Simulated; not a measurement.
# OS2, r2SCAN50: a self-consistent calculation at fixed positions

Program: an electronic-structure code (development build), plane waves with its own PAW datasets. The system is an isolated atom, molecule or cluster in a periodic box.

## Input

Lengths are in Å, energies in eV and positions fractional. Keys for the starting density, mixing and convergence are left out.

```yaml
crystal:
  lattice:
    - [14.490717, 0.0, 0.0]
    - [0.0, 14.490717, 0.0]
    - [0.0, 0.0, 14.490717]
  atoms:
    - { symbol: O, position: [0.5, 0.5, 0.5] }
    - { symbol: S, position: [0.5, 0.5, 0.60045471] }
    - { symbol: S, position: [0.5, 0.5, 0.39954529] }
kpoints:
  mp_grid: { grid: [1, 1, 1], shift: [0, 0, 0] }
magnetization:
  spin_polarized: false
scf:
  occupations: { method: fermi_dirac }
hamiltonian:
  pseudopotentials: { kind: paw }
  xc: r2scan50
basis:
  ecutwfc: 500
```

## Result

- Free energy: -2370.1169 eV per cell, -790.0390 eV per atom (its zero depends on the PAW datasets)
- Valence electrons: 18
- Spin: not polarised

Electrons near each atom are the smooth valence density's integral over a sphere (radii in Å: O 0.95, S 1.32). The spheres may overlap, only waves up to 11 Å⁻¹ are summed, and the values aren't ionic charges.

| Atom | Electrons |
|---|---|
| O 1 | 6.28 |
| S 2 | 6.29 |
| S 3 | 6.29 |

Long-wave Fourier components of the smooth valence density, as its integral over the cell times exp(-iG·r), in electrons:

| h k l | d, Å | Re | Im |
|---|---|---|---|
| 0 0 1 | 14.491 | -15.2 | 0.00 |
| 0 1 0 | 14.491 | -17.4 | 0.00 |
| 1 0 0 | 14.491 | -17.4 | 0.00 |
| 0 1 1 | 10.246 | 14.8 | 0.00 |
| 0 1 -1 | 10.246 | 14.8 | 0.00 |
| 1 0 1 | 10.246 | 14.8 | 0.00 |
| 1 0 -1 | 10.246 | 14.8 | 0.00 |
| 1 1 0 | 10.246 | 16.9 | 0.00 |
| 1 -1 0 | 10.246 | 16.9 | 0.00 |
| 1 1 1 | 8.366 | -14.3 | 0.00 |
| 1 1 -1 | 8.366 | -14.3 | 0.00 |
| 1 -1 1 | 8.366 | -14.3 | 0.00 |
| 1 -1 -1 | 8.366 | -14.3 | 0.00 |
| 0 0 2 | 7.245 | 8.69 | 0.00 |

This state isn't known to be the ground state.
